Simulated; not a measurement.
# Mn3O8Cd2, a composed functional +U: a self-consistent calculation at fixed positions

Program: an electronic-structure code (development build), plane waves with its own PAW datasets. The cell is disordered. It was generated, and needn't be a real material.

## Input

Lengths are in Å, energies in eV and positions fractional. Keys for the starting density, mixing and convergence are left out.

```yaml
crystal:
  lattice:
    - [5.141465, 0.188616, 0.825203]
    - [-1.473109, 5.145399, 0.42897]
    - [1.4741, -0.550383, 5.998774]
  atoms:
    - { symbol: Mn, position: [0.608951, 0.907702, 0.195209] }
    - { symbol: Mn, position: [0.813939, 0.608337, 0.406951] }
    - { symbol: O, position: [0.329575, 0.12498, 0.924688] }
    - { symbol: O, position: [0.600332, 0.33494, 0.195182] }
    - { symbol: Mn, position: [0.790301, 0.36382, 0.79756] }
    - { symbol: O, position: [0.003628, 0.386479, 0.069727] }
    - { symbol: O, position: [0.626646, 0.038186, 0.589635] }
    - { symbol: O, position: [0.234254, 0.311114, 0.747117] }
    - { symbol: O, position: [0.901337, 0.202929, 0.334843] }
    - { symbol: Cd, position: [0.395415, 0.705137, 0.85824] }
    - { symbol: Cd, position: [0.0023, 0.898599, 0.730869] }
    - { symbol: O, position: [0.40402, 0.176765, 0.474653] }
    - { symbol: O, position: [0.312498, 0.632519, 0.505302] }
kpoints:
  mp_grid: { grid: [4, 4, 3], shift: [0.0, 0.0, 0.5] }
magnetization:
  spin_polarized: false
scf:
  occupations: { method: fermi_dirac }
  lower_state_search: "off"
hamiltonian:
  pseudopotentials: { kind: paw }
  xc: { exchange: r2scan, correlation: pbesol }
  hubbard:
    projectors: all-electron-ortho-atomic
    sites: [{ species: Mn, l: d, u_eff: 3.28 }]
basis:
  ecutwfc: 500
```

## Result

- Free energy: -32795.3881 eV per cell, -2522.7222 eV per atom (its zero depends on the PAW datasets)
- Energy extrapolated to zero smearing: -32795.2797 eV per cell
- Valence electrons: 133
- k-points at the start of the run: 26
- Spin: not polarised

Electrons near each atom are the smooth valence density's integral over a sphere (radii in Å: Mn 1.40, O 0.95, Cd 1.40). The spheres may overlap, only waves up to 11 Å⁻¹ are summed, and the values aren't ionic charges.

| Atom | Electrons |
|---|---|
| Mn 1 | 13.97 |
| Mn 2 | 13.95 |
| O 3 | 5.44 |
| O 4 | 5.41 |
| Mn 5 | 14.00 |
| O 6 | 5.47 |
| O 7 | 5.47 |
| O 8 | 5.45 |
| O 9 | 5.41 |
| Cd 10 | 18.80 |
| Cd 11 | 18.78 |
| O 12 | 5.42 |
| O 13 | 5.52 |

Eigenvalues of the Hubbard occupation matrices (for one spin):

- Mn 1 3d: 0.04 0.06 0.85 0.91 0.95
- Mn 2 3d: 0.05 0.07 0.82 0.92 0.98
- Mn 5 3d: 0.06 0.08 0.71 0.95 0.97

Long-wave Fourier components of the smooth valence density, as its integral over the cell times exp(-iG·r), in electrons:

| h k l | d, Å | Re | Im |
|---|---|---|---|
| 0 0 1 | 5.724 | -0.52 | 21.9 |
| 0 1 0 | 5.233 | 1.76 | 7.91 |
| 1 0 0 | 4.701 | -5.03 | 13.3 |
| 1 0 1 | 4.582 | 12.2 | 2.09 |
| 1 -1 0 | 3.937 | -9.70 | 2.69 |
| 0 1 1 | 3.890 | -5.85 | 0.24 |
| 1 -1 1 | 3.839 | -2.53 | 19.4 |
| 0 1 -1 | 3.835 | 5.69 | -3.81 |
| 1 1 0 | 3.178 | 2.16 | -9.10 |
| 1 1 1 | 3.155 | 6.43 | 15.8 |
| 1 0 -1 | 3.102 | -24.2 | -17.7 |
| 1 0 2 | 3.001 | -6.13 | -15.4 |
| 0 0 2 | 2.862 | -21.6 | 16.4 |
| 1 -1 -1 | 2.860 | -12.2 | 8.09 |

This state isn't known to be the ground state.
